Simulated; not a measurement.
# Sr4ZnMgAl6, revPBE: a self-consistent calculation at fixed positions

Program: an electronic-structure code (development build), plane waves with its own PAW datasets. The cell is a crystal's, with a point defect. It was generated, and needn't be a real material.

## Input

Lengths are in Å, energies in eV and positions fractional. Keys for the starting density, mixing and convergence are left out.

```yaml
crystal:
  lattice:
    - [6.455183, -0.055204, 0.012847]
    - [-3.275399, 5.462913, 0.006884]
    - [0.02045, 0.02446, 10.005146]
  atoms:
    - { symbol: Sr, position: [0.345954, 0.718045, 0.04512] }
    - { symbol: Sr, position: [0.670257, 0.327606, 0.55717] }
    - { symbol: Sr, position: [0.324281, 0.673057, 0.42671] }
    - { symbol: Sr, position: [0.664706, 0.355336, 0.982174] }
    - { symbol: Zn, position: [0.926434, 0.908631, 0.966536] }
    - { symbol: Mg, position: [0.041144, 0.014553, 0.536878] }
    - { symbol: Al, position: [0.841584, 0.675886, 0.261228] }
    - { symbol: Al, position: [0.171477, 0.893044, 0.765161] }
    - { symbol: Al, position: [0.372299, 0.20452, 0.232722] }
    - { symbol: Al, position: [0.159837, 0.348044, 0.743755] }
    - { symbol: Al, position: [0.744121, 0.183475, 0.237092] }
    - { symbol: Al, position: [0.664062, 0.834541, 0.751206] }
kpoints:
  mp_grid: { grid: [3, 4, 2], shift: [0.0, 0.0, 0.5] }
magnetization:
  spin_polarized: false
scf:
  occupations: { method: fermi_dirac }
  lower_state_search: "off"
hamiltonian:
  pseudopotentials: { kind: paw }
  xc: revpbe
basis:
  ecutwfc: 420
```

## Result

- Free energy: -22682.2577 eV per cell, -1890.1881 eV per atom (its zero depends on the PAW datasets)
- Energy extrapolated to zero smearing: -22682.1321 eV per cell
- Valence electrons: 80
- k-points at the start of the run: 12
- Spin: not polarised

Electrons near each atom are the smooth valence density's integral over a sphere (radii in Å: Sr 1.40, Zn 1.40, Mg 1.40, Al 1.40). The spheres may overlap, only waves up to 11 Å⁻¹ are summed, and the values aren't ionic charges.

| Atom | Electrons |
|---|---|
| Sr 1 | 8.03 |
| Sr 2 | 8.01 |
| Sr 3 | 8.00 |
| Sr 4 | 8.11 |
| Zn 5 | 11.11 |
| Mg 6 | 8.89 |
| Al 7 | 1.77 |
| Al 8 | 1.88 |
| Al 9 | 1.91 |
| Al 10 | 1.77 |
| Al 11 | 1.96 |
| Al 12 | 1.81 |

Long-wave Fourier components of the smooth valence density, as its integral over the cell times exp(-iG·r), in electrons:

| h k l | d, Å | Re | Im |
|---|---|---|---|
| 0 0 1 | 10.005 | 3.59 | 2.26 |
| 1 -1 0 | 5.593 | 4.10 | -5.52 |
| 1 0 0 | 5.508 | 3.46 | 3.19 |
| 0 1 0 | 5.435 | 6.41 | 5.80 |
| 0 0 2 | 5.003 | 29.6 | -1.10 |
| 1 -1 1 | 4.884 | 5.44 | 5.36 |
| 1 -1 -1 | 4.880 | -1.92 | -7.88 |
| 1 0 1 | 4.837 | -4.87 | 12.6 |
| 1 0 -1 | 4.813 | 3.78 | 0.90 |
| 0 1 1 | 4.785 | 4.60 | 12.0 |
| 0 1 -1 | 4.766 | -2.73 | 2.65 |
| 1 -1 2 | 3.730 | 1.54 | -2.56 |
| 1 -1 -2 | 3.727 | 8.29 | -5.63 |
| 1 0 2 | 3.714 | 6.01 | 4.48 |

This state isn't known to be the ground state.
